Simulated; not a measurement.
# Eu2Se8K2P2, a composed functional: a self-consistent calculation at fixed positions

Program: an electronic-structure code (development build), plane waves with its own PAW datasets. The cell is strained, with displaced atoms. It was generated, and needn't be a real material.

## Input

Lengths are in Å, energies in eV and positions fractional. Keys for the starting density, mixing and convergence are left out.

```yaml
crystal:
  lattice:
    - [6.874728, 0.00901, 0.001952]
    - [0.009148, 7.007297, 0.000311]
    - [-2.754794, -0.003228, 8.660283]
  atoms:
    - { symbol: Eu, position: [0.719605, 0.243693, 0.550318] }
    - { symbol: Eu, position: [0.28909, 0.754909, 0.465454] }
    - { symbol: Se, position: [0.084575, 0.259505, 0.832612] }
    - { symbol: Se, position: [0.9166, 0.742669, 0.150697] }
    - { symbol: Se, position: [0.132795, 0.251747, 0.460507] }
    - { symbol: Se, position: [0.864289, 0.731731, 0.557355] }
    - { symbol: Se, position: [0.49309, 0.023457, 0.267395] }
    - { symbol: Se, position: [0.521281, 0.498289, 0.757855] }
    - { symbol: Se, position: [0.500836, 0.006962, 0.750846] }
    - { symbol: Se, position: [0.486258, 0.479065, 0.260806] }
    - { symbol: K, position: [0.767979, 0.247729, 0.067735] }
    - { symbol: K, position: [0.208178, 0.753381, 0.926607] }
    - { symbol: P, position: [0.281502, 0.242986, 0.68011] }
    - { symbol: P, position: [0.723906, 0.763649, 0.313142] }
kpoints:
  mp_grid: { grid: [3, 3, 2], shift: [0.5, 0.5, 0.0] }
magnetization:
  spin_polarized: false
scf:
  occupations: { method: gaussian, width: 0.0116 }
  lower_state_search: "off"
hamiltonian:
  pseudopotentials: { kind: paw }
  xc: { exchange: rpw86, correlation: lyp }
total_charge: -1
basis:
  ecutwfc: 420
```

## Result

- Free energy: -66308.2547 eV per cell, -4736.3039 eV per atom (its zero depends on the PAW datasets)
- Energy extrapolated to zero smearing: -66308.2530 eV per cell
- Valence electrons: 191
- k-points at the start of the run: 10
- Spin: not polarised

Electrons near each atom are the smooth valence density's integral over a sphere (radii in Å: Eu 1.40, Se 1.40, K 1.40, P 1.39). The spheres may overlap, only waves up to 11 Å⁻¹ are summed, and the values aren't ionic charges.

| Atom | Electrons |
|---|---|
| Eu 1 | 14.74 |
| Eu 2 | 14.72 |
| Se 3 | 15.16 |
| Se 4 | 15.10 |
| Se 5 | 15.44 |
| Se 6 | 15.21 |
| Se 7 | 15.09 |
| Se 8 | 15.06 |
| Se 9 | 15.21 |
| Se 10 | 15.01 |
| K 11 | 7.83 |
| K 12 | 7.83 |
| P 13 | 5.47 |
| P 14 | 4.83 |

Long-wave Fourier components of the smooth valence density, as its integral over the cell times exp(-iG·r), in electrons:

| h k l | d, Å | Re | Im |
|---|---|---|---|
| 0 0 1 | 8.661 | -33.0 | 4.18 |
| 0 1 0 | 7.007 | -1.71 | -4.95 |
| 1 0 0 | 6.552 | -18.6 | 0.67 |
| 1 0 -1 | 6.207 | -1.66 | -0.42 |
| 0 1 1 | 5.448 | 18.5 | 1.11 |
| 0 1 -1 | 5.447 | -20.9 | 2.47 |
| 1 1 0 | 4.792 | -4.28 | 2.89 |
| 1 -1 0 | 4.780 | -0.97 | -6.74 |
| 1 1 -1 | 4.652 | -12.4 | 4.00 |
| 1 -1 -1 | 4.641 | 11.3 | -1.27 |
| 1 0 1 | 4.598 | 11.6 | 3.33 |
| 0 0 2 | 4.330 | -16.1 | 0.39 |
| 1 0 -2 | 4.254 | 13.2 | 6.87 |
| 1 1 1 | 3.848 | 18.7 | 2.81 |

A later search on this cell and these settings reached a state 1.7 meV per atom lower, so the state above isn't the ground state.
